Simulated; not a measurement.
# K2PtCl6, r2SCAN with spin-orbit coupling: a self-consistent calculation at fixed positions

Program: an electronic-structure code (development build), plane waves with its own PAW datasets. The cell is strained, with displaced atoms. It was generated, and needn't be a real material.

## Input

Lengths are in Å, energies in eV and positions fractional. Keys for the starting density, mixing and convergence are left out.

```yaml
crystal:
  lattice:
    - [-0.054633, 4.837047, 4.931133]
    - [4.860555, -0.062581, 4.93908]
    - [4.892168, 4.876607, -0.094193]
  atoms:
    - { symbol: K, position: [0.165289, 0.301469, 0.275288] }
    - { symbol: K, position: [0.751707, 0.72612, 0.735133] }
    - { symbol: Pt, position: [0.987516, 0.016584, 0.001226] }
    - { symbol: Cl, position: [0.686553, 0.225627, 0.267753] }
    - { symbol: Cl, position: [0.205008, 0.767075, 0.260201] }
    - { symbol: Cl, position: [0.250328, 0.746767, 0.788433] }
    - { symbol: Cl, position: [0.754722, 0.21558, 0.749641] }
    - { symbol: Cl, position: [0.200249, 0.213938, 0.805919] }
    - { symbol: Cl, position: [0.737505, 0.760007, 0.234827] }
kpoints:
  mp_grid: { grid: [3, 3, 3], shift: [0.0, 0.5, 0.5] }
magnetization:
  noncollinear: true
  spin_orbit: true
scf:
  occupations: { method: fermi_dirac, width: 0.0176 }
hamiltonian:
  pseudopotentials: { kind: paw_fr }
  xc: r2scan
basis:
  ecutwfc: 500
```

## Result

- Free energy: -22106.8211 eV per cell, -2456.3135 eV per atom (its zero depends on the PAW datasets)
- Energy extrapolated to zero smearing: -22106.8211 eV per cell
- Valence electrons: 78
- k-points at the start of the run: 14
- Spin: spinor wavefunctions, with every site's spin moment under 0.01 μB

Electrons near each atom are the smooth valence density's integral over a sphere (radii in Å: K 1.40, Pt 1.40, Cl 1.28). The spheres may overlap, only waves up to 11 Å⁻¹ are summed, and the values aren't ionic charges.

| Atom | Electrons |
|---|---|
| K 1 | 7.80 |
| K 2 | 7.79 |
| Pt 3 | 17.25 |
| Cl 4 | 6.21 |
| Cl 5 | 6.23 |
| Cl 6 | 6.21 |
| Cl 7 | 6.21 |
| Cl 8 | 6.55 |
| Cl 9 | 6.20 |

Long-wave Fourier components of the smooth valence density, as the integral over the cell of the density times exp(-iG·r), in electrons:

| h k l | d, Å | Re | Im |
|---|---|---|---|
| 0 0 1 | 5.748 | 16.4 | -0.61 |
| 0 1 0 | 5.701 | 16.1 | -0.89 |
| 1 0 0 | 5.688 | 19.8 | 2.34 |
| 1 1 1 | 5.605 | 20.2 | 0.20 |
| 1 1 0 | 4.981 | 11.6 | -0.76 |
| 0 1 1 | 4.903 | 12.3 | 0.65 |
| 1 0 1 | 4.887 | 11.6 | -2.13 |
| 0 1 -1 | 3.525 | 15.3 | -2.02 |
| 1 0 -1 | 3.525 | 14.8 | -0.32 |
| 1 -1 0 | 3.470 | 13.1 | 4.99 |
| 1 2 1 | 3.464 | 14.9 | -2.84 |
| 1 1 2 | 3.453 | 15.1 | 0.40 |
| 2 1 1 | 3.453 | 13.1 | 1.93 |
| 1 1 -1 | 3.025 | 7.83 | -1.81 |

This state isn't known to be the ground state.
